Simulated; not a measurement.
# Lu4Rh4Sn4, r2SCAN: a self-consistent calculation at fixed positions

Program: an electronic-structure code (development build), plane waves with its own PAW datasets. The cell is a slab in vacuum. It was generated, and needn't be a real material.

## Input

Lengths are in Å, energies in eV and positions fractional. Keys for the starting density, mixing and convergence are left out.

```yaml
crystal:
  lattice:
    - [6.94621, 0.0, 0.0]
    - [0.06562, 7.399718, 0.0]
    - [0.0, 0.0, 19.64836078]
  atoms:
    - { symbol: Lu, position: [0.035685, 0.703373, 0.55176543] }
    - { symbol: Lu, position: [0.482112, 0.196584, 0.44473035] }
    - { symbol: Lu, position: [0.49192, 0.760884, 0.55343167] }
    - { symbol: Lu, position: [0.014494, 0.28038, 0.45726921] }
    - { symbol: Rh, position: [0.809359, 0.049953, 0.56739394] }
    - { symbol: Rh, position: [0.735016, 0.570777, 0.45358599] }
    - { symbol: Rh, position: [0.307165, 0.39908, 0.55654894] }
    - { symbol: Rh, position: [0.18464, 0.89588, 0.44750411] }
    - { symbol: Sn, position: [0.671226, 0.390476, 0.54257549] }
    - { symbol: Sn, position: [0.816475, 0.90944, 0.43260606] }
    - { symbol: Sn, position: [0.214357, 0.067993, 0.56546908] }
    - { symbol: Sn, position: [0.29443, 0.574228, 0.44999951] }
kpoints:
  mp_grid: { grid: [3, 3, 1], shift: [0.5, 0.5, 0.0] }
magnetization:
  spin_polarized: false
scf:
  occupations: { method: fermi_dirac }
  lower_state_search: "off"
hamiltonian:
  pseudopotentials: { kind: paw }
  xc: r2scan
efield:
  axis: 3
  dipole_correction: true
  amplitude: -0.016
basis:
  ecutwfc: 500
```

## Result

- Free energy: -108789.0509 eV per cell, -9065.7542 eV per atom (its zero depends on the PAW datasets)
- Energy extrapolated to zero smearing: -108788.9045 eV per cell
- Valence electrons: 224
- k-points at the start of the run: 5
- Spin: not polarised

Electrons near each atom are the smooth valence density's integral over a sphere (radii in Å: Lu 1.40, Rh 1.40, Sn 1.40). The spheres may overlap, only waves up to 11 Å⁻¹ are summed, and the values aren't ionic charges.

| Atom | Electrons |
|---|---|
| Lu 1 | 22.94 |
| Lu 2 | 22.85 |
| Lu 3 | 22.89 |
| Lu 4 | 22.90 |
| Rh 5 | 16.13 |
| Rh 6 | 16.53 |
| Rh 7 | 16.53 |
| Rh 8 | 16.46 |
| Sn 9 | 12.78 |
| Sn 10 | 12.39 |
| Sn 11 | 12.49 |
| Sn 12 | 12.63 |

Long-wave Fourier components of the smooth valence density, as its integral over the cell times exp(-iG·r), in electrons:

| h k l | d, Å | Re | Im |
|---|---|---|---|
| 0 0 1 | 19.648 | -208 | 2.78 |
| 0 0 2 | 9.824 | 166 | -4.44 |
| 0 1 0 | 7.400 | -0.15 | 2.06 |
| 1 0 0 | 6.946 | 3.00 | -11.6 |
| 0 1 1 | 6.925 | -6.97 | -1.83 |
| 0 1 -1 | 6.925 | 10.5 | -1.71 |
| 0 0 3 | 6.550 | -106 | 4.27 |
| 1 0 1 | 6.549 | -0.41 | 9.59 |
| 1 0 -1 | 6.549 | -5.32 | 12.3 |
| 0 1 2 | 5.911 | 10.9 | 1.34 |
| 0 1 -2 | 5.911 | -23.0 | 0.57 |
| 1 0 2 | 5.672 | -1.58 | -6.36 |
| 1 0 -2 | 5.672 | 6.69 | -11.9 |
| 1 1 0 | 5.087 | 10.3 | 7.28 |

This state isn't known to be the ground state.
